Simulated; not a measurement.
# Cu2Sc2O4, r2SCAN: a self-consistent calculation at fixed positions

Program: an electronic-structure code (development build), plane waves with its own PAW datasets. The cell matches entry 4000168 of the Crystallography Open Database, at 1.000 times its volume per atom.

## Input

Lengths are in Å, energies in eV and positions fractional. Keys for the starting density, mixing and convergence are left out.

```yaml
crystal:
  lattice:
    - [3.24724405, 0.0, 0.0]
    - [-1.62362203, 2.81219815, 0.0]
    - [0.0, 0.0, 11.43615515]
  atoms:
    - { symbol: Cu, position: [0.3333, 0.6667, 0.25] }
    - { symbol: Cu, position: [0.6666, 0.3333, 0.75] }
    - { symbol: Sc, position: [0.0, 0.0, 0.0] }
    - { symbol: Sc, position: [0.0, 0.0, 0.5] }
    - { symbol: O, position: [0.3333, 0.6667, 0.09] }
    - { symbol: O, position: [0.6666, 0.3333, 0.59] }
    - { symbol: O, position: [0.3333, 0.6667, 0.41] }
    - { symbol: O, position: [0.6667, 0.3334, 0.91] }
kpoints:
  mp_grid: { grid: [6, 6, 2], shift: [0.0, 0.0, 0.0] }
magnetization:
  spin_polarized: true
scf:
  occupations: { method: fermi_dirac }
hamiltonian:
  pseudopotentials: { kind: paw }
  xc: r2scan
basis:
  ecutwfc: 500
```

## Result

- Free energy: -19828.3273 eV per cell, -2478.5409 eV per atom (its zero depends on the PAW datasets)
- Energy extrapolated to zero smearing: -19828.3273 eV per cell
- Valence electrons: 84
- k-points at the start of the run: 40
- Spin: collinear, with every site's spin moment under 0.01 μB

Electrons near each atom are the smooth valence density's integral over a sphere (radii in Å: Cu 1.40, Sc 1.40, O 0.95). The spheres may overlap, only waves up to 11 Å⁻¹ are summed, and the values aren't ionic charges.

| Atom | Electrons |
|---|---|
| Cu 1 | 19.00 |
| Cu 2 | 19.00 |
| Sc 3 | 9.83 |
| Sc 4 | 9.83 |
| O 5 | 5.80 |
| O 6 | 5.80 |
| O 7 | 5.80 |
| O 8 | 5.80 |

Long-wave Fourier components of the smooth valence density, as its integral over the cell times exp(-iG·r), in electrons:

| h k l | d, Å | Re | Im |
|---|---|---|---|
| 0 0 2 | 5.718 | -7.28 | 0.00 |
| 0 0 4 | 2.859 | 29.5 | 0.00 |
| 0 1 0 | 2.812 | -11.0 | 0.00 |
| 1 -1 0 | 2.812 | -11.0 | -0.01 |
| 1 0 0 | 2.812 | -11.0 | -0.01 |
| 0 1 1 | 2.731 | 31.9 | 0.00 |
| 0 1 -1 | 2.731 | -31.9 | 0.00 |
| 1 -1 1 | 2.731 | 31.9 | 0.01 |
| 1 -1 -1 | 2.731 | -31.9 | -0.01 |
| 1 0 1 | 2.731 | -31.9 | -0.01 |
| 1 0 -1 | 2.731 | 31.9 | 0.01 |
| 0 1 2 | 2.523 | 20.6 | 0.00 |
| 0 1 -2 | 2.523 | 20.6 | 0.00 |
| 1 -1 2 | 2.523 | 20.6 | 0.00 |

This state isn't known to be the ground state.
